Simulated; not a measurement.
# Yb4Cd4Pd4, PBE: a self-consistent calculation at fixed positions

Program: an electronic-structure code (development build), plane waves with its own PAW datasets. The cell is a known structure type with other elements put in, then strained and with its atoms displaced. It was generated, and needn't be a real material.

## Input

Lengths are in Å, energies in eV and positions fractional. Keys for the starting density, mixing and convergence are left out.

```yaml
crystal:
  lattice:
    - [6.954606, 0.008312, -0.055899]
    - [0.004919, 4.214828, 0.033089]
    - [-0.066913, 0.066936, 8.359023]
  atoms:
    - { symbol: Yb, position: [0.047309, 0.240677, 0.666973] }
    - { symbol: Yb, position: [0.465909, 0.771331, 0.182837] }
    - { symbol: Yb, position: [0.558283, 0.257411, 0.810905] }
    - { symbol: Yb, position: [0.973066, 0.750211, 0.309008] }
    - { symbol: Cd, position: [0.132444, 0.279437, 0.063663] }
    - { symbol: Cd, position: [0.335017, 0.750294, 0.555165] }
    - { symbol: Cd, position: [0.636417, 0.222798, 0.436563] }
    - { symbol: Cd, position: [0.847043, 0.767847, 0.942866] }
    - { symbol: Pd, position: [0.279167, 0.256577, 0.379921] }
    - { symbol: Pd, position: [0.220735, 0.746279, 0.848729] }
    - { symbol: Pd, position: [0.745916, 0.264332, 0.12864] }
    - { symbol: Pd, position: [0.758868, 0.760248, 0.630095] }
kpoints:
  mp_grid: { grid: [3, 4, 2], shift: [0.0, 0.5, 0.0] }
magnetization:
  spin_polarized: false
scf:
  occupations: { method: fermi_dirac }
  lower_state_search: "off"
hamiltonian:
  pseudopotentials: { kind: paw }
  xc: pbe
basis:
  ecutwfc: 420
```

## Result

- Free energy: -116095.7320 eV per cell, -9674.6443 eV per atom (its zero depends on the PAW datasets)
- Energy extrapolated to zero smearing: -116095.4739 eV per cell
- Valence electrons: 248
- k-points at the start of the run: 12
- Spin: not polarised

Electrons near each atom are the smooth valence density's integral over a sphere (radii in Å: Yb 1.40, Cd 1.40, Pd 1.40). The spheres may overlap, only waves up to 11 Å⁻¹ are summed, and the values aren't ionic charges.

| Atom | Electrons |
|---|---|
| Yb 1 | 22.15 |
| Yb 2 | 22.08 |
| Yb 3 | 22.07 |
| Yb 4 | 22.07 |
| Cd 5 | 18.89 |
| Cd 6 | 19.04 |
| Cd 7 | 19.00 |
| Cd 8 | 18.98 |
| Pd 9 | 17.53 |
| Pd 10 | 17.40 |
| Pd 11 | 17.45 |
| Pd 12 | 17.40 |

Long-wave Fourier components of the smooth valence density, as its integral over the cell times exp(-iG·r), in electrons:

| h k l | d, Å | Re | Im |
|---|---|---|---|
| 0 0 1 | 8.357 | -4.23 | -0.45 |
| 1 0 0 | 6.954 | 2.71 | 0.53 |
| 1 0 -1 | 5.388 | 9.21 | 4.39 |
| 1 0 1 | 5.304 | 8.51 | 12.8 |
| 0 1 0 | 4.214 | 3.16 | 0.34 |
| 0 0 2 | 4.179 | -9.15 | -5.19 |
| 0 1 1 | 3.787 | 0.04 | 2.39 |
| 0 1 -1 | 3.739 | -9.10 | 1.95 |
| 1 1 0 | 3.608 | -0.09 | 11.2 |
| 1 0 -2 | 3.607 | -3.48 | 5.48 |
| 1 -1 0 | 3.600 | -5.89 | -1.75 |
| 1 0 2 | 3.557 | 7.12 | -5.83 |
| 2 0 0 | 3.477 | -4.89 | -10.3 |
| 1 -1 -1 | 3.333 | -0.24 | -2.27 |

This state isn't known to be the ground state.
